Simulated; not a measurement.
# Ag4Sc, RPBE: a self-consistent calculation at fixed positions

Program: an electronic-structure code (development build), plane waves with its own PAW datasets. The cell matches entry 2105374 of the Crystallography Open Database, at 0.978 times its volume per atom.

## Input

Lengths are in Å, energies in eV and positions fractional. Keys for the starting density, mixing and convergence are left out.

```yaml
crystal:
  lattice:
    - [0.0, 0.0, 4.038614]
    - [3.262775, -3.262775, 2.019307]
    - [3.262775, 3.262775, -2.019307]
  atoms:
    - { symbol: Ag, position: [0.4, 0.8, 0.6] }
    - { symbol: Ag, position: [0.2, 0.4, 0.8] }
    - { symbol: Ag, position: [0.6, 0.2, 0.4] }
    - { symbol: Ag, position: [0.8, 0.6, 0.2] }
    - { symbol: Sc, position: [0.0, 0.0, 0.0] }
kpoints:
  mp_grid: { grid: [5, 4, 4], shift: [0.0, 0.5, 0.5] }
magnetization:
  spin_polarized: false
scf:
  occupations: { method: fermi_dirac }
  lower_state_search: "off"
hamiltonian:
  pseudopotentials: { kind: paw }
  xc: rpbe
basis:
  ecutwfc: 420
```

## Result

- Free energy: -32535.0338 eV per cell, -6507.0068 eV per atom (its zero depends on the PAW datasets)
- Energy extrapolated to zero smearing: -32535.0033 eV per cell
- Valence electrons: 87
- k-points at the start of the run: 40
- Spin: not polarised

Electrons near each atom are the smooth valence density's integral over a sphere (radii in Å: Ag 1.40, Sc 1.40). The spheres may overlap, only waves up to 11 Å⁻¹ are summed, and the values aren't ionic charges.

| Atom | Electrons |
|---|---|
| Ag 1 | 18.19 |
| Ag 2 | 18.19 |
| Ag 3 | 18.19 |
| Ag 4 | 18.19 |
| Sc 5 | 9.56 |

Long-wave Fourier components of the smooth valence density, as its integral over the cell times exp(-iG·r), in electrons:

| h k l | d, Å | Re | Im |
|---|---|---|---|
| 0 0 1 | 4.614 | -7.42 | 0.00 |
| 0 1 0 | 4.614 | -7.42 | 0.00 |
| 1 0 0 | 3.434 | -6.85 | 0.00 |
| 1 0 -1 | 3.434 | -6.85 | 0.00 |
| 1 1 0 | 3.434 | -6.85 | 0.00 |
| 1 1 -1 | 3.434 | -6.84 | 0.00 |
| 0 1 1 | 3.263 | -6.68 | 0.00 |
| 0 1 -1 | 3.263 | -6.68 | 0.00 |
| 1 0 1 | 2.365 | 45.8 | 0.00 |
| 1 0 -2 | 2.365 | -5.18 | 0.00 |
| 1 1 1 | 2.365 | -5.18 | 0.00 |
| 1 1 -2 | 2.365 | 45.8 | 0.00 |
| 1 2 0 | 2.365 | 45.8 | 0.00 |
| 1 2 -1 | 2.365 | -5.18 | 0.00 |

This state isn't known to be the ground state.
